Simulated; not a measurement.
# Y2Pd4, PBE: a self-consistent calculation at fixed positions

Program: an electronic-structure code (development build), plane waves with its own PAW datasets. The cell is a known structure type with other elements put in, then strained and with its atoms displaced. It was generated, and needn't be a real material.

## Input

Lengths are in Å, energies in eV and positions fractional. Keys for the starting density, mixing and convergence are left out.

```yaml
crystal:
  lattice:
    - [0.052757, 3.786696, 3.803071]
    - [3.831965, 0.022925, 3.832903]
    - [3.847691, 3.832254, 0.007199]
  atoms:
    - { symbol: "Y", position: [0.001664, 0.992062, 0.992076] }
    - { symbol: "Y", position: [0.246356, 0.238973, 0.265396] }
    - { symbol: Pd, position: [0.629222, 0.627345, 0.627817] }
    - { symbol: Pd, position: [0.149157, 0.622016, 0.598962] }
    - { symbol: Pd, position: [0.636466, 0.609686, 0.117148] }
    - { symbol: Pd, position: [0.610525, 0.14169, 0.628227] }
kpoints:
  mp_grid: { grid: [4, 4, 4], shift: [0.5, 0.5, 0.5] }
magnetization:
  spin_polarized: false
scf:
  occupations: { method: fermi_dirac }
  lower_state_search: "off"
hamiltonian:
  pseudopotentials: { kind: paw }
  xc: pbe
basis:
  ecutwfc: 420
```

## Result

- Free energy: -35593.3570 eV per cell, -5932.2262 eV per atom (its zero depends on the PAW datasets)
- Energy extrapolated to zero smearing: -35593.3094 eV per cell
- Valence electrons: 94
- k-points at the start of the run: 32
- Spin: not polarised

Electrons near each atom are the smooth valence density's integral over a sphere (radii in Å: Y 1.40, Pd 1.40). The spheres may overlap, only waves up to 11 Å⁻¹ are summed, and the values aren't ionic charges.

| Atom | Electrons |
|---|---|
| Y 1 | 8.87 |
| Y 2 | 8.88 |
| Pd 3 | 17.42 |
| Pd 4 | 17.46 |
| Pd 5 | 17.43 |
| Pd 6 | 17.44 |

Long-wave Fourier components of the smooth valence density, as its integral over the cell times exp(-iG·r), in electrons:

| h k l | d, Å | Re | Im |
|---|---|---|---|
| 1 1 1 | 4.429 | -11.9 | -13.9 |
| 0 0 1 | 4.418 | -14.6 | 12.7 |
| 0 1 0 | 4.394 | -14.8 | 11.5 |
| 1 0 0 | 4.348 | -14.5 | 11.7 |
| 1 1 0 | 3.814 | 1.79 | -0.46 |
| 0 1 1 | 3.813 | 1.72 | 0.83 |
| 1 0 1 | 3.797 | 0.51 | 0.79 |
| 1 1 2 | 2.715 | 8.99 | 1.15 |
| 1 2 1 | 2.710 | 9.06 | 5.52 |
| 0 1 -1 | 2.699 | 8.96 | -0.37 |
| 1 0 -1 | 2.683 | 9.50 | 5.92 |
| 2 1 1 | 2.683 | 9.11 | 3.22 |
| 1 -1 0 | 2.667 | 9.13 | -2.63 |
| 1 2 2 | 2.315 | 14.6 | -17.2 |

This state isn't known to be the ground state.
